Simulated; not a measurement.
# Bi2Fe2O6, r2SCAN: a self-consistent calculation at fixed positions

Program: an electronic-structure code (development build), plane waves with its own PAW datasets. The cell is strained, with displaced atoms. It was generated, and needn't be a real material.

## Input

Lengths are in Å, energies in eV and positions fractional. Keys for the starting density, mixing and convergence are left out.

```yaml
crystal:
  lattice:
    - [5.453131, 0.037582, 0.007682]
    - [-2.694019, 4.588144, -0.062937]
    - [-2.709346, 1.46026, 4.44963]
  atoms:
    - { symbol: Bi, position: [0.986849, 0.992559, 0.009895] }
    - { symbol: Bi, position: [0.501827, 0.509547, 0.514273] }
    - { symbol: Fe, position: [0.234457, 0.78527, 0.683879] }
    - { symbol: Fe, position: [0.723494, 0.27477, 0.16425] }
    - { symbol: O, position: [0.371783, 0.050547, 0.849341] }
    - { symbol: O, position: [0.941378, 0.460621, 0.856302] }
    - { symbol: O, position: [0.520594, 0.620138, 0.853266] }
    - { symbol: O, position: [0.442613, 0.085032, 0.368408] }
    - { symbol: O, position: [0.020296, 0.580014, 0.359142] }
    - { symbol: O, position: [0.896316, 0.985711, 0.347287] }
kpoints:
  mp_grid: { grid: [4, 4, 4], shift: [0.0, 0.5, 0.0] }
magnetization:
  spin_polarized: false
scf:
  occupations: { method: gaussian, width: 0.0156 }
  lower_state_search: "off"
hamiltonian:
  pseudopotentials: { kind: paw }
  xc: r2scan
basis:
  ecutwfc: 500
```

## Result

- Free energy: -37200.1433 eV per cell, -3720.0143 eV per atom (its zero depends on the PAW datasets)
- Energy extrapolated to zero smearing: -37200.1425 eV per cell
- Valence electrons: 98
- k-points at the start of the run: 32
- Spin: not polarised

Electrons near each atom are the smooth valence density's integral over a sphere (radii in Å: Bi 1.40, Fe 1.40, O 0.95). The spheres may overlap, only waves up to 11 Å⁻¹ are summed, and the values aren't ionic charges.

| Atom | Electrons |
|---|---|
| Bi 1 | 12.92 |
| Bi 2 | 12.76 |
| Fe 3 | 17.27 |
| Fe 4 | 16.54 |
| O 5 | 5.82 |
| O 6 | 5.74 |
| O 7 | 5.80 |
| O 8 | 5.72 |
| O 9 | 5.77 |
| O 10 | 5.80 |

Long-wave Fourier components of the smooth valence density, as the integral over the cell of the density times exp(-iG·r), in electrons:

| h k l | d, Å | Re | Im |
|---|---|---|---|
| 0 0 1 | 4.472 | 1.07 | 1.33 |
| 1 0 0 | 4.439 | -0.37 | 0.34 |
| 0 1 0 | 4.391 | 2.11 | 1.92 |
| 1 -1 -1 | 4.384 | -0.35 | 0.88 |
| 1 0 -1 | 3.880 | -10.7 | 16.8 |
| 1 -1 0 | 3.857 | -11.5 | -12.5 |
| 0 1 1 | 3.752 | -10.7 | -15.0 |
| 0 1 -1 | 2.745 | 26.6 | -6.45 |
| 2 -1 -1 | 2.726 | 25.6 | 3.21 |
| 1 0 1 | 2.721 | 29.3 | 5.42 |
| 1 -1 -2 | 2.703 | 26.8 | -3.96 |
| 1 1 0 | 2.692 | 26.3 | -2.40 |
| 1 -2 -1 | 2.659 | 25.0 | -0.68 |
| 1 0 -2 | 2.343 | -2.11 | 0.97 |

This state isn't known to be the ground state. Spin polarisation was switched off, and a magnetic state may lie much lower.
